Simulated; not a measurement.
# Be3Se4, r2SCAN: a self-consistent calculation at fixed positions

Program: an electronic-structure code (development build), plane waves with its own PAW datasets. The cell is a crystal's, with a point defect. It was generated, and needn't be a real material.

## Input

Lengths are in Å, energies in eV and positions fractional. Keys for the starting density, mixing and convergence are left out.

```yaml
crystal:
  lattice:
    - [-2.578362, 0.11724, 2.563114]
    - [2.6556, -5.045378, 2.405872]
    - [2.482312, 5.10657, 2.701543]
  atoms:
    - { symbol: Be, position: [0.035446, 0.016804, 0.975808] }
    - { symbol: Be, position: [0.987054, 0.499466, 0.487975] }
    - { symbol: Be, position: [0.50763, 0.507152, 0.999456] }
    - { symbol: Se, position: [0.961964, 0.103988, 0.365028] }
    - { symbol: Se, position: [0.990234, 0.635497, 0.867581] }
    - { symbol: Se, position: [0.522731, 0.107248, 0.88289] }
    - { symbol: Se, position: [0.504184, 0.615733, 0.354557] }
kpoints:
  mp_grid: { grid: [5, 3, 3], shift: [0.5, 0.0, 0.5] }
magnetization:
  spin_polarized: true
scf:
  occupations: { method: fermi_dirac, width: 0.1459 }
hamiltonian:
  pseudopotentials: { kind: paw }
  xc: r2scan
total_charge: 1
basis:
  ecutwfc: 500
```

## Result

- Free energy: -22201.8197 eV per cell, -3171.6885 eV per atom (its zero depends on the PAW datasets)
- Energy extrapolated to zero smearing: -22201.6800 eV per cell
- Valence electrons: 69
- k-points at the start of the run: 23
- Spin: collinear, with every site's spin moment under 0.01 μB

Electrons near each atom are the smooth valence density's integral over a sphere (radii in Å: Be 1.31, Se 1.40). The spheres may overlap, only waves up to 11 Å⁻¹ are summed, and the values aren't ionic charges.

| Atom | Electrons |
|---|---|
| Be 1 | 2.44 |
| Be 2 | 1.97 |
| Be 3 | 2.09 |
| Se 4 | 14.63 |
| Se 5 | 15.17 |
| Se 6 | 15.07 |
| Se 7 | 15.01 |

Long-wave Fourier components of the smooth valence density, as its integral over the cell times exp(-iG·r), in electrons:

| h k l | d, Å | Re | Im |
|---|---|---|---|
| 0 0 1 | 5.942 | 3.49 | -1.70 |
| 0 1 0 | 5.846 | 0.96 | 2.61 |
| 0 1 -1 | 5.067 | 3.04 | -0.24 |
| 1 0 0 | 3.630 | 0.55 | 5.55 |
| 0 1 1 | 3.622 | 0.83 | 1.06 |
| 1 -1 0 | 3.145 | -0.36 | 1.14 |
| 1 0 1 | 3.143 | -0.94 | 1.24 |
| 0 1 -2 | 3.082 | 3.95 | -4.56 |
| 1 0 -1 | 3.054 | -2.18 | -2.00 |
| 1 -1 1 | 3.046 | 2.58 | -42.9 |
| 0 2 -1 | 3.042 | -0.04 | 0.67 |
| 1 1 0 | 3.026 | 3.27 | 3.59 |
| 0 0 2 | 2.971 | -2.51 | 42.8 |
| 0 2 0 | 2.923 | 6.44 | -42.1 |

This state isn't known to be the ground state.
